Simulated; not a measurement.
# NiSc, HSE06: a self-consistent calculation at fixed positions

Program: an electronic-structure code (development build), plane waves with its own PAW datasets. The cell is a known structure type with other elements put in, then strained and with its atoms displaced. It was generated, and needn't be a real material.

## Input

Lengths are in Å, energies in eV and positions fractional. Keys for the starting density, mixing and convergence are left out.

```yaml
crystal:
  lattice:
    - [3.213902, 0.012947, 0.007849]
    - [0.012947, 3.228047, -0.025481]
    - [0.007849, -0.025481, 3.189279]
  atoms:
    - { symbol: Ni, position: [0.005642, 0.984924, 0.979174], spin: 2.0 }
    - { symbol: Sc, position: [0.513132, 0.490785, 0.522321] }
kpoints:
  mp_grid: { grid: [6, 6, 6], shift: [0, 0, 0] }
magnetization:
  spin_polarized: true
scf:
  occupations: { method: fermi_dirac }
hamiltonian:
  pseudopotentials: { kind: paw }
  xc: hse06
basis:
  ecutwfc: 420
```

## Result

- Free energy: -7974.5891 eV per cell, -3987.2946 eV per atom (its zero depends on the PAW datasets)
- Energy extrapolated to zero smearing: -7974.5789 eV per cell
- Valence electrons: 29
- k-points at the start of the run: 112
- Spin: collinear, with every site's spin moment under 0.01 μB

Electrons near each atom are the smooth valence density's integral over a sphere (radii in Å: Ni 1.38, Sc 1.40). The spheres may overlap, only waves up to 11 Å⁻¹ are summed, and the values aren't ionic charges.

| Atom | Electrons |
|---|---|
| Ni 1 | 17.65 |
| Sc 2 | 9.51 |

Long-wave Fourier components of the smooth valence density, as the integral over the cell of the density times exp(-iG·r), in electrons:

| h k l | d, Å | Re | Im |
|---|---|---|---|
| 0 1 0 | 3.228 | 7.50 | 0.96 |
| 1 0 0 | 3.214 | 7.56 | 0.05 |
| 0 0 1 | 3.189 | 7.48 | 2.78 |
| 0 1 -1 | 2.287 | 16.3 | 0.51 |
| 1 1 0 | 2.287 | 16.4 | 0.57 |
| 1 0 1 | 2.269 | 16.1 | 0.07 |
| 1 -1 0 | 2.268 | 16.1 | -2.16 |
| 1 0 -1 | 2.258 | 16.0 | -1.64 |
| 0 1 1 | 2.251 | 15.9 | 2.19 |
| 1 1 -1 | 1.865 | 6.13 | -1.13 |
| 1 -1 1 | 1.861 | 6.27 | 1.02 |
| 1 1 1 | 1.851 | 5.98 | 2.44 |
| 1 -1 -1 | 1.836 | 5.75 | -2.50 |
| 0 2 0 | 1.614 | 11.2 | 1.94 |

A later search on this cell and these settings reached a state 13 meV per atom lower, so the state above isn't the ground state.
